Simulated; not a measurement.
# InF6Zn, r2SCAN: a self-consistent calculation at fixed positions

Program: an electronic-structure code (development build), plane waves with its own PAW datasets. The cell is disordered. It was generated, and needn't be a real material.

## Input

Lengths are in Å, energies in eV and positions fractional. Keys for the starting density, mixing and convergence are left out.

```yaml
crystal:
  lattice:
    - [5.089883, 0.674253, 0.630826]
    - [-0.342351, 4.710997, -0.568567]
    - [-0.512874, -0.610691, 4.509812]
  atoms:
    - { symbol: In, position: [0.040701, 0.186178, 0.745451] }
    - { symbol: F, position: [0.923955, 0.957989, 0.194395] }
    - { symbol: F, position: [0.242075, 0.597682, 0.189948] }
    - { symbol: F, position: [0.855748, 0.395029, 0.295823] }
    - { symbol: F, position: [0.703092, 0.788379, 0.458579] }
    - { symbol: F, position: [0.434636, 0.565082, 0.647296] }
    - { symbol: F, position: [0.798058, 0.696158, 0.836174] }
    - { symbol: Zn, position: [0.452224, 0.117877, 0.220487] }
kpoints:
  mp_grid: { grid: [4, 4, 4], shift: [0.0, 0.5, 0.0] }
magnetization:
  spin_polarized: false
scf:
  occupations: { method: fermi_dirac }
  lower_state_search: "off"
hamiltonian:
  pseudopotentials: { kind: paw }
  xc: r2scan
basis:
  ecutwfc: 500
```

## Result

- Free energy: -13783.1399 eV per cell, -1722.8925 eV per atom (its zero depends on the PAW datasets)
- Energy extrapolated to zero smearing: -13783.0418 eV per cell
- Valence electrons: 67
- k-points at the start of the run: 32
- Spin: not polarised

Electrons near each atom are the smooth valence density's integral over a sphere (radii in Å: In 1.40, F 0.96, Zn 1.40). The spheres may overlap, only waves up to 11 Å⁻¹ are summed, and the values aren't ionic charges.

| Atom | Electrons |
|---|---|
| In 1 | 10.91 |
| F 2 | 6.55 |
| F 3 | 6.57 |
| F 4 | 6.57 |
| F 5 | 6.52 |
| F 6 | 6.53 |
| F 7 | 6.52 |
| Zn 8 | 10.43 |

Long-wave Fourier components of the smooth valence density, as its integral over the cell times exp(-iG·r), in electrons:

| h k l | d, Å | Re | Im |
|---|---|---|---|
| 1 0 0 | 5.168 | 4.33 | 5.61 |
| 0 1 0 | 4.612 | 0.29 | 0.57 |
| 0 0 1 | 4.444 | -2.40 | -9.06 |
| 0 1 -1 | 3.674 | 5.64 | 3.81 |
| 1 1 0 | 3.517 | -5.13 | -1.90 |
| 1 0 1 | 3.375 | 4.30 | 1.30 |
| 1 -1 0 | 3.370 | 10.5 | 7.03 |
| 1 0 -1 | 3.364 | 5.17 | -9.33 |
| 1 1 -1 | 3.041 | -13.3 | 2.37 |
| 1 -1 1 | 2.951 | -11.9 | 11.5 |
| 0 1 1 | 2.872 | 0.63 | -7.40 |
| 2 0 0 | 2.584 | 3.98 | 13.1 |
| 1 1 1 | 2.542 | 12.0 | 7.69 |
| 1 -1 -1 | 2.480 | 4.78 | -20.5 |

This state isn't known to be the ground state.
